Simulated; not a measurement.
# KDyS2, PBE: a self-consistent calculation at fixed positions

Program: an electronic-structure code (development build), plane waves with its own PAW datasets. The cell is a known structure type with other elements put in, then strained and with its atoms displaced. It was generated, and needn't be a real material.

## Input

Lengths are in Å, energies in eV and positions fractional. Keys for the starting density, mixing and convergence are left out.

```yaml
crystal:
  lattice:
    - [4.072921, -0.039599, -0.002138]
    - [-2.070754, 3.456477, -0.004436]
    - [-2.05174, 1.153915, 7.220973]
  atoms:
    - { symbol: K, position: [0.015738, 0.023951, 0.991057] }
    - { symbol: Dy, position: [0.510155, 0.535448, 0.503264] }
    - { symbol: S, position: [0.278328, 0.767645, 0.714023] }
    - { symbol: S, position: [0.782457, 0.229511, 0.282391] }
kpoints:
  mp_grid: { grid: [5, 5, 3], shift: [0.0, 0.5, 0.5] }
magnetization:
  spin_polarized: true
scf:
  occupations: { method: gaussian, width: 0.1741 }
hamiltonian:
  pseudopotentials: { kind: paw }
  xc: pbe
basis:
  ecutwfc: 420
```

## Result

- Free energy: -13954.3524 eV per cell, -3488.5881 eV per atom (its zero depends on the PAW datasets)
- Energy extrapolated to zero smearing: -13954.3131 eV per cell
- Valence electrons: 41
- k-points at the start of the run: 38
- Spin: collinear
- Total spin moment of the cell: about 5.0 μB

Electrons near each atom are the smooth valence density's integral over a sphere (radii in Å: K 1.40, Dy 1.40, S 1.32). The spheres may overlap, only waves up to 11 Å⁻¹ are summed, and the values aren't ionic charges. The spin moments are the program's own, from other spheres that don't overlap.

| Atom | Electrons | Spin moment, μB |
|---|---|---|
| K 1 | 7.90 | 0.00 |
| Dy 2 | 17.73 | 4.82 |
| S 3 | 5.40 | 0.04 |
| S 4 | 5.37 | 0.05 |

Long-wave Fourier components of the smooth valence density, as the integral over the cell of the density times exp(-iG·r), in electrons:

| h k l | d, Å | Re | Im |
|---|---|---|---|
| 0 0 1 | 7.222 | -12.4 | 0.77 |
| 0 0 2 | 3.611 | 13.5 | -0.07 |
| 1 -1 -1 | 3.488 | -7.27 | -2.61 |
| 1 0 0 | 3.428 | -7.89 | 0.28 |
| 0 1 0 | 3.395 | -6.86 | 2.18 |
| 1 -1 0 | 3.361 | 12.6 | 3.73 |
| 1 0 -1 | 3.310 | 12.8 | -0.18 |
| 0 1 1 | 3.272 | 12.2 | -3.86 |
| 1 -1 -2 | 2.959 | 22.1 | 1.03 |
| 1 0 1 | 2.921 | 22.1 | -2.16 |
| 0 1 -1 | 2.906 | 21.6 | -3.46 |
| 1 -1 1 | 2.740 | -5.48 | -1.46 |
| 1 0 -2 | 2.714 | -5.38 | -1.09 |
| 0 1 2 | 2.688 | -5.27 | 2.90 |

This state isn't known to be the ground state. An open f shell has many self-consistent states, and a run often ends in a higher one.
